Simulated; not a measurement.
# SHg2O2, r2SCAN: a self-consistent calculation at fixed positions

Program: an electronic-structure code (development build), plane waves with its own PAW datasets. The cell is a known structure type with other elements put in, then strained and with its atoms displaced. It was generated, and needn't be a real material.

## Input

Lengths are in Å, energies in eV and positions fractional. Keys for the starting density, mixing and convergence are left out.

```yaml
crystal:
  lattice:
    - [-0.003172, 3.730826, 0.003711]
    - [3.73303, -0.003172, 0.002314]
    - [1.861297, 1.858004, -5.845929]
  atoms:
    - { symbol: S, position: [0.035881, 0.002199, 0.014737] }
    - { symbol: Hg, position: [0.339845, 0.334839, 0.279572] }
    - { symbol: Hg, position: [0.669853, 0.676652, 0.694011] }
    - { symbol: O, position: [0.524999, 0.079217, 0.947256] }
    - { symbol: O, position: [0.961376, 0.525558, 0.988964] }
kpoints:
  mp_grid: { grid: [5, 5, 3], shift: [0.0, 0.5, 0.0] }
magnetization:
  spin_polarized: false
scf:
  occupations: { method: methfessel_paxton, width: 0.0687 }
  lower_state_search: "off"
hamiltonian:
  pseudopotentials: { kind: paw }
  xc: r2scan
basis:
  ecutwfc: 500
```

## Result

- Free energy: -29691.8350 eV per cell, -5938.3670 eV per atom (its zero depends on the PAW datasets)
- Energy extrapolated to zero smearing: -29691.8349 eV per cell
- Valence electrons: 58
- k-points at the start of the run: 38
- Spin: not polarised

Electrons near each atom are the smooth valence density's integral over a sphere (radii in Å: S 1.32, Hg 1.40, O 0.95). The spheres may overlap, only waves up to 11 Å⁻¹ are summed, and the values aren't ionic charges.

| Atom | Electrons |
|---|---|
| S 1 | 5.82 |
| Hg 2 | 18.48 |
| Hg 3 | 18.44 |
| O 4 | 5.71 |
| O 5 | 5.68 |

Long-wave Fourier components of the smooth valence density, as its integral over the cell times exp(-iG·r), in electrons:

| h k l | d, Å | Re | Im |
|---|---|---|---|
| 0 0 1 | 5.849 | 6.11 | 0.95 |
| 0 1 0 | 3.558 | -10.8 | -1.11 |
| 1 0 0 | 3.557 | -11.3 | 1.67 |
| 0 1 1 | 3.555 | -17.2 | -1.63 |
| 1 0 1 | 3.552 | -16.7 | -1.33 |
| 0 0 2 | 2.925 | -10.8 | -0.57 |
| 1 0 -1 | 2.698 | 24.2 | -0.02 |
| 0 1 -1 | 2.698 | 22.7 | -4.53 |
| 0 1 2 | 2.695 | 21.2 | 2.86 |
| 1 0 2 | 2.693 | 21.7 | 1.47 |
| 1 -1 0 | 2.641 | 16.8 | -3.17 |
| 1 1 1 | 2.637 | 15.5 | 0.38 |
| 1 -1 -1 | 2.408 | -10.3 | -1.03 |
| 1 -1 1 | 2.407 | -10.8 | -5.01 |

This state isn't known to be the ground state.
